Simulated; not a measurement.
# Ca2In4P4, r2SCAN: a self-consistent calculation at fixed positions

Program: an electronic-structure code (development build), plane waves with its own PAW datasets. The cell is strained, with displaced atoms. It was generated, and needn't be a real material.

## Input

Lengths are in Å, energies in eV and positions fractional. Keys for the starting density, mixing and convergence are left out.

```yaml
crystal:
  lattice:
    - [1.968398, 3.497828, -0.152365]
    - [-2.076953, 3.560503, -0.060218]
    - [-0.398828, -0.531221, 17.237488]
  atoms:
    - { symbol: Ca, position: [0.979754, 0.00757, 0.505063] }
    - { symbol: Ca, position: [0.035315, 0.991385, 0.013338] }
    - { symbol: In, position: [0.719957, 0.609462, 0.333963] }
    - { symbol: In, position: [0.358922, 0.304204, 0.82245] }
    - { symbol: In, position: [0.664165, 0.660137, 0.166016] }
    - { symbol: In, position: [0.314826, 0.381951, 0.662786] }
    - { symbol: P, position: [0.307987, 0.382215, 0.388133] }
    - { symbol: P, position: [0.654463, 0.657697, 0.893745] }
    - { symbol: P, position: [0.343471, 0.30253, 0.104139] }
    - { symbol: P, position: [0.684761, 0.635343, 0.602793] }
kpoints:
  mp_grid: { grid: [5, 5, 1], shift: [0.0, 0.0, 0.5] }
magnetization:
  spin_polarized: false
scf:
  occupations: { method: fermi_dirac }
  lower_state_search: "off"
hamiltonian:
  pseudopotentials: { kind: paw }
  xc: r2scan
basis:
  ecutwfc: 500
```

## Result

- Free energy: -29133.0299 eV per cell, -2913.3030 eV per atom (its zero depends on the PAW datasets)
- Energy extrapolated to zero smearing: -29133.0280 eV per cell
- Valence electrons: 92
- k-points at the start of the run: 13
- Spin: not polarised

Electrons near each atom are the smooth valence density's integral over a sphere (radii in Å: Ca 1.40, In 1.40, P 1.39). The spheres may overlap, only waves up to 11 Å⁻¹ are summed, and the values aren't ionic charges.

| Atom | Electrons |
|---|---|
| Ca 1 | 8.44 |
| Ca 2 | 8.47 |
| In 3 | 11.69 |
| In 4 | 11.47 |
| In 5 | 11.54 |
| In 6 | 11.62 |
| P 7 | 4.80 |
| P 8 | 4.50 |
| P 9 | 4.70 |
| P 10 | 4.74 |

Long-wave Fourier components of the smooth valence density, as the integral over the cell of the density times exp(-iG·r), in electrons:

| h k l | d, Å | Re | Im |
|---|---|---|---|
| 0 0 1 | 17.199 | -0.96 | -0.36 |
| 0 0 2 | 8.600 | -2.54 | -3.05 |
| 0 0 3 | 5.733 | 0.22 | -2.64 |
| 0 0 4 | 4.300 | -15.0 | -5.53 |
| 0 1 0 | 3.556 | -13.7 | -1.26 |
| 1 1 0 | 3.523 | -7.32 | -0.58 |
| 1 1 -1 | 3.494 | 20.2 | -3.27 |
| 0 1 1 | 3.490 | 22.2 | 1.77 |
| 0 1 -1 | 3.475 | -14.2 | -0.70 |
| 1 0 0 | 3.456 | -7.06 | 0.54 |
| 0 0 5 | 3.440 | 2.52 | 0.44 |
| 1 0 -1 | 3.436 | -23.2 | 1.26 |
| 1 1 1 | 3.410 | -21.7 | -2.33 |
| 1 0 1 | 3.343 | 17.6 | -4.42 |

This state isn't known to be the ground state.
